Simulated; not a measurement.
# Hg4Bi8S16, a composed functional: a self-consistent calculation at fixed positions

Program: an electronic-structure code (development build), plane waves with its own PAW datasets. The cell is a slab in vacuum. It was generated, and needn't be a real material.

## Input

Lengths are in Å, energies in eV and positions fractional. Keys for the starting density, mixing and convergence are left out.

```yaml
crystal:
  lattice:
    - [7.175633, 0.0, 0.0]
    - [0.578553, -12.008282, 0.0]
    - [0.0, 0.0, 24.15180914]
  atoms:
    - { symbol: Hg, position: [0.052665, 0.998611, 0.37689355] }
    - { symbol: Hg, position: [0.264641, 0.053341, 0.53862282] }
    - { symbol: Hg, position: [0.548431, 0.486831, 0.39123587] }
    - { symbol: Hg, position: [0.706961, 0.563825, 0.54220386] }
    - { symbol: Bi, position: [0.987554, 0.653832, 0.40979413] }
    - { symbol: Bi, position: [0.214675, 0.716179, 0.58553761] }
    - { symbol: Bi, position: [0.277243, 0.417206, 0.50944444] }
    - { symbol: Bi, position: [0.057657, 0.357968, 0.35194051] }
    - { symbol: Bi, position: [0.523683, 0.871843, 0.43860236] }
    - { symbol: Bi, position: [0.75756, 0.920234, 0.60205314] }
    - { symbol: Bi, position: [0.68722, 0.190805, 0.48173473] }
    - { symbol: Bi, position: [0.910824, 0.215765, 0.64805949] }
    - { symbol: S, position: [0.855342, 0.955135, 0.48425801] }
    - { symbol: S, position: [0.077956, 0.012941, 0.64166031] }
    - { symbol: S, position: [0.399144, 0.088804, 0.42394008] }
    - { symbol: S, position: [0.605839, 0.134271, 0.59524303] }
    - { symbol: S, position: [0.191164, 0.8457, 0.37544433] }
    - { symbol: S, position: [0.406427, 0.879613, 0.54607473] }
    - { symbol: S, position: [0.89963, 0.180269, 0.38304743] }
    - { symbol: S, position: [0.020641, 0.231963, 0.54119693] }
    - { symbol: S, position: [0.353806, 0.612231, 0.4817592] }
    - { symbol: S, position: [0.490988, 0.649555, 0.64012764] }
    - { symbol: S, position: [0.892293, 0.468323, 0.44713586] }
    - { symbol: S, position: [0.11386, 0.47953, 0.60685441] }
    - { symbol: S, position: [0.63367, 0.67381, 0.35284392] }
    - { symbol: S, position: [0.828646, 0.73082, 0.51473192] }
    - { symbol: S, position: [0.426697, 0.343376, 0.40938132] }
    - { symbol: S, position: [0.612972, 0.367253, 0.56917766] }
kpoints:
  mp_grid: { grid: [3, 2, 1], shift: [0.0, 0.5, 0.0] }
magnetization:
  spin_polarized: false
scf:
  occupations: { method: methfessel_paxton, width: 0.0693 }
  lower_state_search: "off"
hamiltonian:
  pseudopotentials: { kind: paw }
  xc: { exchange: { b88: 0.8, pbe: 0.2 }, correlation: lyp }
efield:
  axis: 3
  dipole_correction: true
  amplitude: -0.114
basis:
  ecutwfc: 420
```

## Result

- Free energy: -169153.9284 eV per cell, -6041.2117 eV per atom (its zero depends on the PAW datasets)
- Energy extrapolated to zero smearing: -169153.9306 eV per cell
- Valence electrons: 296
- k-points at the start of the run: 3
- Spin: not polarised

Electrons near each atom are the smooth valence density's integral over a sphere (radii in Å: Hg 1.40, Bi 1.40, S 1.32). The spheres may overlap, only waves up to 11 Å⁻¹ are summed, and the values aren't ionic charges.

| Atom | Electrons |
|---|---|
| Hg 1 | 18.91 |
| Hg 2 | 18.60 |
| Hg 3 | 18.95 |
| Hg 4 | 18.61 |
| Bi 5 | 12.65 |
| Bi 6 | 12.70 |
| Bi 7 | 12.73 |
| Bi 8 | 12.64 |
| Bi 9 | 12.61 |
| Bi 10 | 12.60 |
| Bi 11 | 12.60 |
| Bi 12 | 12.62 |
| S 13 | 5.17 |
| S 14 | 5.19 |
| S 15 | 5.20 |
| S 16 | 5.20 |
| S 17 | 5.67 |
| S 18 | 5.46 |
| S 19 | 5.31 |
| S 20 | 5.20 |
| S 21 | 5.29 |
| S 22 | 5.15 |
| S 23 | 5.27 |
| S 24 | 5.11 |
| S 25 | 5.14 |
| S 26 | 5.30 |
| S 27 | 5.76 |
| S 28 | 5.17 |

Long-wave Fourier components of the smooth valence density, as its integral over the cell times exp(-iG·r), in electrons:

| h k l | d, Å | Re | Im |
|---|---|---|---|
| 0 0 1 | 24.152 | -246 | -13.7 |
| 0 0 2 | 12.076 | 126 | 16.7 |
| 0 1 0 | 12.008 | -0.42 | -2.72 |
| 0 1 1 | 10.752 | 1.24 | 12.0 |
| 0 1 -1 | 10.752 | 0.85 | -12.7 |
| 0 1 2 | 8.515 | -1.60 | -10.1 |
| 0 1 -2 | 8.515 | -3.81 | 20.9 |
| 0 0 3 | 8.051 | -6.69 | -5.06 |
| 1 0 0 | 7.167 | 8.96 | 4.91 |
| 1 0 1 | 6.871 | -4.73 | -7.08 |
| 1 0 -1 | 6.871 | 7.37 | -0.65 |
| 0 1 3 | 6.687 | 1.35 | 3.78 |
| 0 1 -3 | 6.687 | 7.84 | -12.4 |
| 1 1 0 | 6.289 | 23.9 | -27.5 |

This state isn't known to be the ground state.
